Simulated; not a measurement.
# S8La4Cd2, a composed functional: a self-consistent calculation at fixed positions

Program: an electronic-structure code (development build), plane waves with its own PAW datasets. The cell is a known structure type with other elements put in, then strained and with its atoms displaced. It was generated, and needn't be a real material.

## Input

Lengths are in Å, energies in eV and positions fractional. Keys for the starting density, mixing and convergence are left out.

```yaml
crystal:
  lattice:
    - [0.192022, 5.760967, 5.928939]
    - [6.239004, 0.143451, 5.977511]
    - [6.077213, 5.647747, 0.305242]
  atoms:
    - { symbol: S, position: [0.365281, 0.382111, 0.378716] }
    - { symbol: S, position: [0.369671, 0.884992, 0.876918] }
    - { symbol: S, position: [0.368494, 0.379636, 0.884098] }
    - { symbol: S, position: [0.857085, 0.388276, 0.869065] }
    - { symbol: S, position: [0.859937, 0.396326, 0.380757] }
    - { symbol: S, position: [0.860733, 0.880096, 0.866294] }
    - { symbol: S, position: [0.407529, 0.877126, 0.354207] }
    - { symbol: S, position: [0.86616, 0.867644, 0.392194] }
    - { symbol: La, position: [0.627927, 0.603397, 0.664221] }
    - { symbol: La, position: [0.1044, 0.626794, 0.625713] }
    - { symbol: La, position: [0.639967, 0.610298, 0.136571] }
    - { symbol: La, position: [0.609172, 0.138535, 0.620854] }
    - { symbol: Cd, position: [0.010689, 0.995388, 0.006952] }
    - { symbol: Cd, position: [0.246874, 0.248471, 0.261195] }
kpoints:
  mp_grid: { grid: [3, 3, 3], shift: [0.0, 0.0, 0.5] }
magnetization:
  spin_polarized: false
scf:
  occupations: { method: gaussian, width: 0.2781 }
  lower_state_search: "off"
hamiltonian:
  pseudopotentials: { kind: paw }
  xc:
    exchange: { pbe: { weight: 1.0, kappa: 1.173, mu: 0.2128 } }
    correlation: pbe
basis:
  ecutwfc: 420
```

## Result

- Free energy: -48748.5577 eV per cell, -3482.0398 eV per atom (its zero depends on the PAW datasets)
- Energy extrapolated to zero smearing: -48748.5576 eV per cell
- Valence electrons: 132
- k-points at the start of the run: 14
- Spin: not polarised

Electrons near each atom are the smooth valence density's integral over a sphere (radii in Å: S 1.32, La 1.40, Cd 1.40). The spheres may overlap, only waves up to 11 Å⁻¹ are summed, and the values aren't ionic charges.

| Atom | Electrons |
|---|---|
| S 1 | 5.40 |
| S 2 | 5.40 |
| S 3 | 5.40 |
| S 4 | 5.53 |
| S 5 | 5.42 |
| S 6 | 5.34 |
| S 7 | 5.31 |
| S 8 | 5.43 |
| La 9 | 8.30 |
| La 10 | 8.19 |
| La 11 | 8.23 |
| La 12 | 8.19 |
| Cd 13 | 18.66 |
| Cd 14 | 18.70 |

Long-wave Fourier components of the smooth valence density, as its integral over the cell times exp(-iG·r), in electrons:

| h k l | d, Å | Re | Im |
|---|---|---|---|
| 1 1 1 | 6.968 | 8.27 | 3.64 |
| 0 1 0 | 6.733 | 3.66 | -6.38 |
| 1 0 0 | 6.684 | 5.57 | -4.86 |
| 0 0 1 | 6.501 | 5.66 | -5.86 |
| 0 1 1 | 6.054 | 0.40 | 0.81 |
| 1 1 0 | 5.789 | -2.40 | -1.13 |
| 1 0 1 | 5.628 | -2.08 | -0.99 |
| 1 2 1 | 4.314 | 31.9 | -1.44 |
| 1 1 2 | 4.129 | 31.8 | 0.78 |
| 2 1 1 | 4.129 | 31.3 | -4.82 |
| 1 -1 0 | 4.116 | 31.7 | -5.58 |
| 1 0 -1 | 4.065 | 31.0 | -0.15 |
| 0 1 -1 | 3.948 | 30.7 | 3.55 |
| 1 2 2 | 3.692 | 19.9 | -25.9 |

This state isn't known to be the ground state.
